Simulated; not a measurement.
# Pt5Sr, r2SCAN: a self-consistent calculation at fixed positions

Program: an electronic-structure code (development build), plane waves with its own PAW datasets. The cell matches entry 1523823 of the Crystallography Open Database, at 0.981 times its volume per atom.

## Input

Lengths are in Å, energies in eV and positions fractional. Keys for the starting density, mixing and convergence are left out.

```yaml
crystal:
  lattice:
    - [5.363008, 0.0, 0.0]
    - [-2.681504, 4.644502, 0.0]
    - [0.0, 0.0, 4.336514]
  atoms:
    - { symbol: Pt, position: [0.5, 0.0, 0.5] }
    - { symbol: Pt, position: [0.5, 0.5, 0.5] }
    - { symbol: Pt, position: [0.0, 0.5, 0.5] }
    - { symbol: Pt, position: [0.3333, 0.6667, 0.0] }
    - { symbol: Pt, position: [0.6666, 0.3333, 0.0] }
    - { symbol: Sr, position: [0.0, 0.0, 0.0] }
kpoints:
  mp_grid: { grid: [4, 4, 4], shift: [0.0, 0.0, 0.0] }
magnetization:
  spin_polarized: false
scf:
  occupations: { method: fermi_dirac }
  lower_state_search: "off"
hamiltonian:
  pseudopotentials: { kind: paw }
  xc: r2scan
basis:
  ecutwfc: 500
```

## Result

- Free energy: -66242.5785 eV per cell, -11040.4297 eV per atom (its zero depends on the PAW datasets)
- Energy extrapolated to zero smearing: -66242.5128 eV per cell
- Valence electrons: 100
- k-points at the start of the run: 21
- Spin: not polarised

Electrons near each atom are the smooth valence density's integral over a sphere (radii in Å: Pt 1.40, Sr 1.40). The spheres may overlap, only waves up to 11 Å⁻¹ are summed, and the values aren't ionic charges.

| Atom | Electrons |
|---|---|
| Pt 1 | 17.20 |
| Pt 2 | 17.20 |
| Pt 3 | 17.20 |
| Pt 4 | 17.18 |
| Pt 5 | 17.18 |
| Sr 6 | 8.11 |

Long-wave Fourier components of the smooth valence density, as its integral over the cell times exp(-iG·r), in electrons:

| h k l | d, Å | Re | Im |
|---|---|---|---|
| 0 1 0 | 4.644 | -22.0 | 0.00 |
| 1 0 0 | 4.644 | -22.0 | 0.00 |
| 1 -1 0 | 4.644 | -22.0 | 0.00 |
| 0 0 1 | 4.337 | -7.28 | 0.00 |
| 0 1 1 | 3.170 | 4.88 | 0.00 |
| 0 1 -1 | 3.170 | 4.88 | 0.00 |
| 1 0 1 | 3.170 | 4.87 | 0.00 |
| 1 0 -1 | 3.170 | 4.87 | 0.00 |
| 1 -1 1 | 3.170 | 4.87 | 0.00 |
| 1 -1 -1 | 3.170 | 4.87 | 0.00 |
| 1 1 0 | 2.682 | 13.4 | 0.01 |
| 1 -2 0 | 2.682 | 13.4 | 0.01 |
| 2 -1 0 | 2.682 | 13.4 | 0.01 |
| 0 2 0 | 2.322 | 19.2 | 0.00 |

This state isn't known to be the ground state.
